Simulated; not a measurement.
# F6Cs2LiGa, PBE: a self-consistent calculation at fixed positions

Program: an electronic-structure code (development build), plane waves with its own PAW datasets. The cell is a crystal's, with a point defect. It was generated, and needn't be a real material.

## Input

Lengths are in Å, energies in eV and positions fractional. Keys for the starting density, mixing and convergence are left out.

```yaml
crystal:
  lattice:
    - [3.310726, 5.480836, 0.202887]
    - [-3.311093, 5.481048, 0.032478]
    - [0.138694, 0.110598, 4.917866]
  atoms:
    - { symbol: F, position: [0.986648, 0.002346, 0.51226] }
    - { symbol: Cs, position: [0.323742, 0.33148, 0.267657] }
    - { symbol: Cs, position: [0.659401, 0.664785, 0.718829] }
    - { symbol: F, position: [0.143476, 0.14352, 0.758325] }
    - { symbol: F, position: [0.733535, 0.140401, 0.778268] }
    - { symbol: F, position: [0.133702, 0.723368, 0.744492] }
    - { symbol: F, position: [0.292372, 0.844529, 0.236681] }
    - { symbol: Li, position: [0.85106, 0.877859, 0.220381] }
    - { symbol: F, position: [0.865213, 0.288849, 0.251679] }
    - { symbol: Ga, position: [0.999463, 0.000275, 0.972441] }
kpoints:
  mp_grid: { grid: [3, 3, 4], shift: [0.0, 0.5, 0.5] }
magnetization:
  spin_polarized: false
scf:
  occupations: { method: fermi_dirac }
  lower_state_search: "off"
hamiltonian:
  pseudopotentials: { kind: paw }
  xc: pbe
basis:
  ecutwfc: 420
```

## Result

- Free energy: -20179.0191 eV per cell, -2017.9019 eV per atom (its zero depends on the PAW datasets)
- Energy extrapolated to zero smearing: -20178.9819 eV per cell
- Valence electrons: 76
- k-points at the start of the run: 18
- Spin: not polarised

Electrons near each atom are the smooth valence density's integral over a sphere (radii in Å: F 0.96, Cs 1.40, Li 1.40, Ga 1.40). The spheres may overlap, only waves up to 11 Å⁻¹ are summed, and the values aren't ionic charges.

| Atom | Electrons |
|---|---|
| F 1 | 6.70 |
| Cs 2 | 6.67 |
| Cs 3 | 6.67 |
| F 4 | 6.72 |
| F 5 | 6.70 |
| F 6 | 6.68 |
| F 7 | 6.63 |
| Li 8 | 3.04 |
| F 9 | 6.65 |
| Ga 10 | 12.85 |

Long-wave Fourier components of the smooth valence density, as its integral over the cell times exp(-iG·r), in electrons:

| h k l | d, Å | Re | Im |
|---|---|---|---|
| 0 1 0 | 5.667 | 22.6 | -3.42 |
| 1 0 0 | 5.657 | 23.6 | -2.99 |
| 1 1 0 | 5.477 | 26.7 | -4.78 |
| 0 0 1 | 4.909 | 4.62 | 6.48 |
| 1 0 1 | 3.841 | 0.31 | 5.35 |
| 0 1 -1 | 3.754 | 9.37 | -6.11 |
| 1 1 1 | 3.738 | 1.58 | 2.05 |
| 0 1 1 | 3.668 | 2.31 | 4.44 |
| 1 0 -1 | 3.588 | 7.66 | -5.35 |
| 1 1 -1 | 3.578 | 8.84 | -1.46 |
| 1 -1 0 | 3.307 | 9.56 | 2.13 |
| 1 2 0 | 3.199 | 16.0 | 0.68 |
| 2 1 0 | 3.194 | 16.5 | 1.13 |
| 0 2 0 | 2.833 | -2.56 | -3.10 |

This state isn't known to be the ground state.
